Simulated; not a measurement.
# Sb3Nb4, a composed functional: a self-consistent calculation at fixed positions

Program: an electronic-structure code (development build), plane waves with its own PAW datasets. The cell is a crystal's, with a point defect. It was generated, and needn't be a real material.

## Input

Lengths are in Å, energies in eV and positions fractional. Keys for the starting density, mixing and convergence are left out.

```yaml
crystal:
  lattice:
    - [-1.649777, 1.752409, 6.336285]
    - [3.606137, -0.093813, 0.118326]
    - [-0.187627, 7.286319, -0.137214]
  atoms:
    - { symbol: Sb, position: [0.820883, 0.402842, 0.329459] }
    - { symbol: Sb, position: [0.310863, 0.608921, 0.921191] }
    - { symbol: Sb, position: [0.326315, 0.613834, 0.414189] }
    - { symbol: Nb, position: [0.968076, 0.994122, 0.976708] }
    - { symbol: Nb, position: [0.024684, 0.986518, 0.51744] }
    - { symbol: Nb, position: [0.502259, 0.234266, 0.61388] }
    - { symbol: Nb, position: [0.467226, 0.20544, 0.116765] }
kpoints:
  mp_grid: { grid: [3, 5, 3], shift: [0.5, 0.0, 0.5] }
magnetization:
  spin_polarized: false
scf:
  occupations: { method: fermi_dirac }
  lower_state_search: "off"
hamiltonian:
  pseudopotentials: { kind: paw }
  xc: { exchange: { rpw86: 0.82, b88: 0.18 }, correlation: lyp }
basis:
  ecutwfc: 420
```

## Result

- Free energy: -37915.6608 eV per cell, -5416.5230 eV per atom (its zero depends on the PAW datasets)
- Energy extrapolated to zero smearing: -37915.5403 eV per cell
- Valence electrons: 97
- k-points at the start of the run: 23
- Spin: not polarised

Electrons near each atom are the smooth valence density's integral over a sphere (radii in Å: Sb 1.40, Nb 1.40). The spheres may overlap, only waves up to 11 Å⁻¹ are summed, and the values aren't ionic charges.

| Atom | Electrons |
|---|---|
| Sb 1 | 13.40 |
| Sb 2 | 13.50 |
| Sb 3 | 13.61 |
| Nb 4 | 11.05 |
| Nb 5 | 11.32 |
| Nb 6 | 11.37 |
| Nb 7 | 11.35 |

Long-wave Fourier components of the smooth valence density, as its integral over the cell times exp(-iG·r), in electrons:

| h k l | d, Å | Re | Im |
|---|---|---|---|
| 0 0 1 | 7.064 | -6.33 | -9.51 |
| 1 0 0 | 6.417 | -5.42 | -13.6 |
| 1 0 1 | 5.451 | 6.43 | -5.47 |
| 1 0 -1 | 4.264 | -8.75 | -2.46 |
| 0 0 2 | 3.532 | 22.2 | 10.5 |
| 0 1 0 | 3.522 | -4.85 | -7.41 |
| 1 0 2 | 3.469 | 12.1 | -1.54 |
| 1 -1 0 | 3.409 | -0.09 | -1.79 |
| 1 -1 1 | 3.235 | -0.16 | 14.0 |
| 2 0 1 | 3.230 | 9.95 | 9.78 |
| 2 0 0 | 3.208 | 9.40 | 24.8 |
| 0 1 1 | 3.154 | -0.18 | 10.2 |
| 0 1 -1 | 3.149 | 8.56 | -5.33 |
| 1 -1 -1 | 2.929 | 6.78 | -3.05 |

This state isn't known to be the ground state.
